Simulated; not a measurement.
# Br6Cs2Y2, Hartree-Fock: a self-consistent calculation at fixed positions

Program: an electronic-structure code (development build), plane waves with its own PAW datasets. The cell is a known structure type with other elements put in, at an estimated volume. It was generated, and needn't be a real material.

## Input

Lengths are in Å, energies in eV and positions fractional. Keys for the starting density, mixing and convergence are left out.

```yaml
crystal:
  lattice:
    - [3.850809, 6.669792, 0.0]
    - [-3.850809, 6.669792, 0.0]
    - [0.0, 0.0, 6.417837]
  atoms:
    - { symbol: Br, position: [0.159, 0.159, 0.25] }
    - { symbol: Br, position: [0.841, 0.318, 0.75] }
    - { symbol: Br, position: [0.682, 0.159, 0.25] }
    - { symbol: Br, position: [0.841, 0.841, 0.75] }
    - { symbol: Br, position: [0.159, 0.682, 0.25] }
    - { symbol: Br, position: [0.318, 0.841, 0.75] }
    - { symbol: Cs, position: [0.3333, 0.3334, 0.75] }
    - { symbol: Cs, position: [0.6666, 0.6667, 0.25] }
    - { symbol: "Y", position: [0.0, 0.0, 0.0] }
    - { symbol: "Y", position: [0.0, 0.0, 0.5] }
kpoints:
  mp_grid: { grid: [2, 2, 2], shift: [0, 0, 0] }
magnetization:
  spin_polarized: false
scf:
  occupations: { method: fermi_dirac, width: 0.0728 }
hamiltonian:
  pseudopotentials: { kind: paw }
  xc: hf
basis:
  ecutwfc: 420
```

## Result

The hybrid ran on the mesh above. Its free energy and density were then corrected to a 3×3×3 mesh, by adding the change that a PBE run showed between the two meshes.

- Free energy: -35299.8035 eV per cell, -3529.9803 eV per atom (its zero depends on the PAW datasets)
- Valence electrons: 82
- k-points at the start of the run: 6
- Spin: not polarised

Electrons near each atom are the smooth valence density's integral over a sphere (radii in Å: Br 1.40, Cs 1.40, Y 1.40). The spheres may overlap, only waves up to 11 Å⁻¹ are summed, and the values aren't ionic charges.

| Atom | Electrons |
|---|---|
| Br 1 | 6.31 |
| Br 2 | 6.31 |
| Br 3 | 6.31 |
| Br 4 | 6.31 |
| Br 5 | 6.31 |
| Br 6 | 6.31 |
| Cs 7 | 6.66 |
| Cs 8 | 6.66 |
| Y 9 | 9.10 |
| Y 10 | 9.10 |

Long-wave Fourier components of the smooth valence density, as its integral over the cell times exp(-iG·r), in electrons:

| h k l | d, Å | Re | Im |
|---|---|---|---|
| 1 0 0 | 6.670 | 19.1 | 0.00 |
| 0 1 0 | 6.670 | 19.1 | 0.00 |
| 1 1 0 | 6.670 | 19.1 | 0.00 |
| 0 1 1 | 4.625 | 1.68 | 0.00 |
| 0 1 -1 | 4.625 | -1.68 | 0.00 |
| 1 0 1 | 4.625 | 1.68 | 0.00 |
| 1 0 -1 | 4.625 | -1.68 | 0.00 |
| 1 1 1 | 4.625 | -1.68 | 0.00 |
| 1 1 -1 | 4.625 | 1.68 | 0.00 |
| 1 -1 0 | 3.851 | 14.1 | 0.01 |
| 2 1 0 | 3.851 | 14.1 | 0.00 |
| 1 2 0 | 3.851 | 14.1 | 0.00 |
| 2 0 0 | 3.335 | -1.97 | 0.00 |
| 0 2 0 | 3.335 | -1.97 | 0.00 |

This state isn't known to be the ground state.
